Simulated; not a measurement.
# Cr3InB4, r2SCAN: a self-consistent calculation at fixed positions

Program: an electronic-structure code (development build), plane waves with its own PAW datasets. The cell is a known structure type with other elements put in, at an estimated volume. It was generated, and needn't be a real material.

## Input

Lengths are in Å, energies in eV and positions fractional. Keys for the starting density, mixing and convergence are left out.

```yaml
crystal:
  lattice:
    - [3.117166, 0.0, 0.0]
    - [0.0, 8.378692, 0.0]
    - [0.0, 0.0, 3.096246]
  atoms:
    - { symbol: Cr, position: [0.0, 0.312, 0.0] }
    - { symbol: Cr, position: [0.0, 0.688, 0.0] }
    - { symbol: In, position: [0.5, 0.5, 0.5] }
    - { symbol: B, position: [0.5, 0.212, 0.5] }
    - { symbol: B, position: [0.5, 0.788, 0.5] }
    - { symbol: B, position: [0.0, 0.106, 0.5] }
    - { symbol: B, position: [0.0, 0.894, 0.5] }
    - { symbol: Cr, position: [0.5, 0.0, 0.0] }
kpoints:
  mp_grid: { grid: [6, 2, 6], shift: [0.0, 0.0, 0.0] }
magnetization:
  spin_polarized: false
scf:
  occupations: { method: gaussian, width: 0.2018 }
  lower_state_search: "off"
hamiltonian:
  pseudopotentials: { kind: paw }
  xc: r2scan
basis:
  ecutwfc: 500
```

## Result

- Free energy: -16385.6166 eV per cell, -2048.2021 eV per atom (its zero depends on the PAW datasets)
- Energy extrapolated to zero smearing: -16385.5537 eV per cell
- Valence electrons: 67
- k-points at the start of the run: 32
- Spin: not polarised

Electrons near each atom are the smooth valence density's integral over a sphere (radii in Å: Cr 1.40, In 1.40, B 1.15). The spheres may overlap, only waves up to 11 Å⁻¹ are summed, and the values aren't ionic charges.

| Atom | Electrons |
|---|---|
| Cr 1 | 13.68 |
| Cr 2 | 13.68 |
| In 3 | 11.95 |
| B 4 | 3.11 |
| B 5 | 3.11 |
| B 6 | 3.26 |
| B 7 | 3.26 |
| Cr 8 | 13.70 |

Long-wave Fourier components of the smooth valence density, as its integral over the cell times exp(-iG·r), in electrons:

| h k l | d, Å | Re | Im |
|---|---|---|---|
| 0 1 0 | 8.379 | -3.27 | 0.00 |
| 0 2 0 | 4.189 | 2.14 | 0.00 |
| 1 0 0 | 3.117 | 1.90 | 0.00 |
| 0 0 1 | 3.096 | 15.3 | 0.00 |
| 1 1 0 | 2.921 | -7.35 | 0.00 |
| 1 -1 0 | 2.921 | -7.35 | 0.00 |
| 0 1 1 | 2.904 | 6.86 | 0.00 |
| 0 1 -1 | 2.904 | 6.86 | 0.00 |
| 0 3 0 | 2.793 | 15.6 | 0.00 |
| 1 2 0 | 2.501 | -23.9 | 0.00 |
| 1 -2 0 | 2.501 | -23.9 | 0.00 |
| 0 2 1 | 2.490 | -8.50 | 0.00 |
| 0 2 -1 | 2.490 | -8.50 | 0.00 |
| 1 0 1 | 2.197 | 12.6 | 0.00 |

This state isn't known to be the ground state.
